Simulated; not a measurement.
# H4K2N2, revPBE: a self-consistent calculation at fixed positions

Program: an electronic-structure code (development build), plane waves with its own PAW datasets. The cell matches entry 1537494 of the Crystallography Open Database, at 1.049 times its volume per atom.

## Input

Lengths are in Å, energies in eV and positions fractional. Keys for the starting density, mixing and convergence are left out.

```yaml
crystal:
  lattice:
    - [4.660369, 0.0, 0.0]
    - [0.0, 3.967309, 0.0]
    - [-0.639068, 0.0, 6.291538]
  atoms:
    - { symbol: H, position: [0.29, 0.04, 0.88] }
    - { symbol: H, position: [0.71, 0.54, 0.12] }
    - { symbol: H, position: [0.71, 0.96, 0.12] }
    - { symbol: H, position: [0.29, 0.46, 0.88] }
    - { symbol: K, position: [0.228, 0.25, 0.295] }
    - { symbol: K, position: [0.772, 0.75, 0.705] }
    - { symbol: "N", position: [0.289, 0.25, 0.778] }
    - { symbol: "N", position: [0.711, 0.75, 0.222] }
kpoints:
  mp_grid: { grid: [4, 5, 3], shift: [0.0, 0.5, 0.0] }
magnetization:
  spin_polarized: false
scf:
  occupations: { method: fermi_dirac }
  lower_state_search: "off"
hamiltonian:
  pseudopotentials: { kind: paw }
  xc: revpbe
basis:
  ecutwfc: 420
```

## Result

- Free energy: -3918.3299 eV per cell, -489.7912 eV per atom (its zero depends on the PAW datasets)
- Energy extrapolated to zero smearing: -3918.3299 eV per cell
- Valence electrons: 32
- k-points at the start of the run: 21
- Spin: not polarised

Electrons near each atom are the smooth valence density's integral over a sphere (radii in Å: H 0.66, K 1.40, N 1.02). The spheres may overlap, only waves up to 11 Å⁻¹ are summed, and the values aren't ionic charges.

| Atom | Electrons |
|---|---|
| H 1 | 0.92 |
| H 2 | 0.92 |
| H 3 | 0.92 |
| H 4 | 0.92 |
| K 5 | 7.83 |
| K 6 | 7.83 |
| N 7 | 5.11 |
| N 8 | 5.11 |

Long-wave Fourier components of the smooth valence density, as its integral over the cell times exp(-iG·r), in electrons:

| h k l | d, Å | Re | Im |
|---|---|---|---|
| 0 0 1 | 6.292 | -0.09 | 0.00 |
| 1 0 0 | 4.636 | -1.07 | 0.00 |
| 1 0 -1 | 3.927 | 0.53 | 0.00 |
| 1 0 1 | 3.564 | -3.00 | 0.00 |
| 0 1 1 | 3.356 | -2.35 | 0.00 |
| 0 1 -1 | 3.356 | 2.35 | 0.00 |
| 0 0 2 | 3.146 | -15.8 | 0.00 |
| 1 1 0 | 3.014 | -17.7 | 0.00 |
| 1 -1 0 | 3.014 | 17.7 | 0.00 |
| 1 1 -1 | 2.791 | 4.10 | 0.00 |
| 1 -1 -1 | 2.791 | -4.10 | 0.00 |
| 1 0 -2 | 2.735 | -8.68 | 0.00 |
| 1 1 1 | 2.651 | -1.67 | 0.00 |
| 1 -1 1 | 2.651 | 1.67 | 0.00 |

This state isn't known to be the ground state.
